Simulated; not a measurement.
# GaRu4, PBEsol: a self-consistent calculation at fixed positions

Program: an electronic-structure code (development build), plane waves with its own PAW datasets. The system is an isolated atom, molecule or cluster in a periodic box.

## Input

Lengths are in Å, energies in eV and positions fractional. Keys for the starting density, mixing and convergence are left out.

```yaml
crystal:
  lattice:
    - [14.156326, 0.0, 0.0]
    - [0.0, 15.604721, 0.0]
    - [0.0, 0.0, 15.899612]
  atoms:
    - { symbol: Ga, position: [0.488168728, 0.476197675, 0.499038202] }
    - { symbol: Ru, position: [0.488865941, 0.375888792, 0.368917169] }
    - { symbol: Ru, position: [0.585652389, 0.547298326, 0.379784302] }
    - { symbol: Ru, position: [0.485665656, 0.57450139, 0.631082831] }
    - { symbol: Ru, position: [0.414347611, 0.624111208, 0.458730258] }
kpoints:
  mp_grid: { grid: [1, 1, 1], shift: [0.0, 0.0, 0.0] }
magnetization:
  spin_polarized: false
scf:
  occupations: { method: gaussian, width: 0.022 }
  lower_state_search: "off"
hamiltonian:
  pseudopotentials: { kind: paw }
  xc: pbesol
basis:
  ecutwfc: 420
```

## Result

- Free energy: -26983.8503 eV per cell, -5396.7701 eV per atom (its zero depends on the PAW datasets)
- Energy extrapolated to zero smearing: -26983.8339 eV per cell
- Valence electrons: 77
- k-points at the start of the run: 1
- Spin: not polarised

Electrons near each atom are the smooth valence density's integral over a sphere (radii in Å: Ga 1.40, Ru 1.40). The spheres may overlap, only waves up to 11 Å⁻¹ are summed, and the values aren't ionic charges.

| Atom | Electrons |
|---|---|
| Ga 1 | 11.95 |
| Ru 2 | 14.63 |
| Ru 3 | 14.61 |
| Ru 4 | 14.62 |
| Ru 5 | 14.60 |

Long-wave Fourier components of the smooth valence density, as its integral over the cell times exp(-iG·r), in electrons:

| h k l | d, Å | Re | Im |
|---|---|---|---|
| 0 0 1 | 15.900 | -60.7 | -14.8 |
| 0 1 0 | 15.605 | -63.9 | 9.72 |
| 1 0 0 | 14.156 | -70.6 | -3.43 |
| 0 1 1 | 11.137 | 43.4 | 1.76 |
| 0 1 -1 | 11.137 | 57.6 | -20.1 |
| 1 0 1 | 10.573 | 59.1 | 16.9 |
| 1 0 -1 | 10.573 | 52.0 | -8.06 |
| 1 1 0 | 10.485 | 61.6 | -6.35 |
| 1 -1 0 | 10.485 | 55.7 | 8.44 |
| 1 1 1 | 8.753 | -45.9 | -2.92 |
| 1 1 -1 | 8.753 | -53.4 | 12.8 |
| 1 -1 1 | 8.753 | -54.6 | -19.4 |
| 1 -1 -1 | 8.753 | -31.4 | 0.79 |
| 0 0 2 | 7.950 | 23.9 | 22.0 |

This state isn't known to be the ground state.
